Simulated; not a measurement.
# Ru3Ge4Lu4, revPBE: a self-consistent calculation at fixed positions

Program: an electronic-structure code (development build), plane waves with its own PAW datasets. The cell is a crystal's, with a point defect. It was generated, and needn't be a real material.

## Input

Lengths are in Å, energies in eV and positions fractional. Keys for the starting density, mixing and convergence are left out.

```yaml
crystal:
  lattice:
    - [6.848626, -0.006358, 0.013629]
    - [-0.003941, 4.233059, 0.019871]
    - [0.01449, 0.034083, 7.261051]
  atoms:
    - { symbol: Ru, position: [0.165276, 0.26739, 0.549511] }
    - { symbol: Ru, position: [0.66927, 0.25483, 0.939271] }
    - { symbol: Ru, position: [0.828054, 0.711916, 0.441062] }
    - { symbol: Ge, position: [0.808143, 0.224902, 0.621837] }
    - { symbol: Ge, position: [0.691097, 0.732335, 0.11504] }
    - { symbol: Ge, position: [0.280213, 0.251781, 0.897801] }
    - { symbol: Ge, position: [0.207158, 0.743757, 0.408728] }
    - { symbol: Lu, position: [0.486932, 0.265124, 0.29986] }
    - { symbol: Lu, position: [0.006726, 0.771123, 0.802919] }
    - { symbol: Lu, position: [0.01853, 0.264474, 0.189127] }
    - { symbol: Lu, position: [0.494971, 0.795034, 0.68938] }
kpoints:
  mp_grid: { grid: [3, 4, 3], shift: [0.0, 0.5, 0.5] }
magnetization:
  spin_polarized: false
scf:
  occupations: { method: fermi_dirac }
  lower_state_search: "off"
hamiltonian:
  pseudopotentials: { kind: paw }
  xc: revpbe
basis:
  ecutwfc: 420
```

## Result

- Free energy: -93818.2546 eV per cell, -8528.9322 eV per atom (its zero depends on the PAW datasets)
- Energy extrapolated to zero smearing: -93818.1344 eV per cell
- Valence electrons: 204
- k-points at the start of the run: 18
- Spin: not polarised

Electrons near each atom are the smooth valence density's integral over a sphere (radii in Å: Ru 1.40, Ge 1.40, Lu 1.40). The spheres may overlap, only waves up to 11 Å⁻¹ are summed, and the values aren't ionic charges.

| Atom | Electrons |
|---|---|
| Ru 1 | 15.48 |
| Ru 2 | 15.33 |
| Ru 3 | 15.34 |
| Ge 4 | 13.44 |
| Ge 5 | 13.25 |
| Ge 6 | 13.12 |
| Ge 7 | 13.49 |
| Lu 8 | 22.94 |
| Lu 9 | 23.00 |
| Lu 10 | 22.96 |
| Lu 11 | 22.92 |

Long-wave Fourier components of the smooth valence density, as its integral over the cell times exp(-iG·r), in electrons:

| h k l | d, Å | Re | Im |
|---|---|---|---|
| 0 0 1 | 7.261 | -13.6 | 5.68 |
| 1 0 0 | 6.849 | 7.94 | 5.66 |
| 1 0 1 | 4.992 | 1.65 | 12.0 |
| 1 0 -1 | 4.972 | -1.07 | 9.72 |
| 0 1 0 | 4.233 | -0.14 | -13.4 |
| 0 1 1 | 3.672 | -31.8 | -0.67 |
| 0 1 -1 | 3.642 | 32.3 | -27.2 |
| 0 0 2 | 3.630 | -22.8 | 4.20 |
| 1 -1 0 | 3.604 | 8.58 | -3.29 |
| 1 1 0 | 3.598 | -15.5 | 2.19 |
| 2 0 0 | 3.424 | 21.7 | -12.8 |
| 1 1 1 | 3.237 | -2.26 | 10.9 |
| 1 -1 -1 | 3.236 | 11.7 | 6.20 |
| 1 -1 1 | 3.220 | 4.74 | -17.3 |

This state isn't known to be the ground state.
